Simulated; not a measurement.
# GdSi2Ag2, PBE: a self-consistent calculation at fixed positions

Program: an electronic-structure code (development build), plane waves with its own PAW datasets. The cell is a known structure type with other elements put in, then strained and with its atoms displaced. It was generated, and needn't be a real material.

## Input

Lengths are in Å, energies in eV and positions fractional. Keys for the starting density, mixing and convergence are left out.

```yaml
crystal:
  lattice:
    - [0.048544, 4.44529, -0.020891]
    - [4.501543, 0.048544, 0.021659]
    - [2.249714, 2.271347, -5.105361]
  atoms:
    - { symbol: Gd, position: [0.947264, 0.05489, 0.002665] }
    - { symbol: Si, position: [0.392719, 0.373199, 0.212727] }
    - { symbol: Si, position: [0.601797, 0.631136, 0.722318] }
    - { symbol: Ag, position: [0.759227, 0.222181, 0.548303] }
    - { symbol: Ag, position: [0.165662, 0.741131, 0.516173] }
kpoints:
  mp_grid: { grid: [5, 4, 4], shift: [0.5, 0.5, 0.5] }
magnetization:
  spin_polarized: false
scf:
  occupations: { method: fermi_dirac }
  lower_state_search: "off"
hamiltonian:
  pseudopotentials: { kind: paw }
  xc: pbe
basis:
  ecutwfc: 420
```

## Result

- Free energy: -25778.8933 eV per cell, -5155.7787 eV per atom (its zero depends on the PAW datasets)
- Energy extrapolated to zero smearing: -25778.4467 eV per cell
- Valence electrons: 64
- k-points at the start of the run: 40
- Spin: not polarised

Electrons near each atom are the smooth valence density's integral over a sphere (radii in Å: Gd 1.40, Si 1.40, Ag 1.40). The spheres may overlap, only waves up to 11 Å⁻¹ are summed, and the values aren't ionic charges.

| Atom | Electrons |
|---|---|
| Gd 1 | 15.78 |
| Si 2 | 3.19 |
| Si 3 | 3.60 |
| Ag 4 | 18.29 |
| Ag 5 | 18.29 |

Long-wave Fourier components of the smooth valence density, as its integral over the cell times exp(-iG·r), in electrons:

| h k l | d, Å | Re | Im |
|---|---|---|---|
| 0 0 1 | 5.105 | -17.1 | 6.32 |
| 0 1 0 | 4.133 | 11.2 | -4.23 |
| 0 1 1 | 4.103 | 10.4 | -5.35 |
| 1 0 1 | 4.090 | -1.74 | 3.11 |
| 1 0 0 | 4.061 | 17.5 | 6.23 |
| 1 1 1 | 3.197 | -11.1 | -3.51 |
| 1 -1 0 | 3.128 | -13.4 | 3.92 |
| 0 1 -1 | 2.728 | 6.65 | -4.53 |
| 1 0 2 | 2.715 | 21.1 | 1.40 |
| 1 1 0 | 2.710 | 31.0 | 7.66 |
| 1 1 2 | 2.710 | 30.5 | -1.60 |
| 0 1 2 | 2.702 | 6.58 | -2.24 |
| 1 0 -1 | 2.690 | 5.73 | 1.21 |
| 1 -1 1 | 2.684 | 27.9 | 4.11 |

This state isn't known to be the ground state.
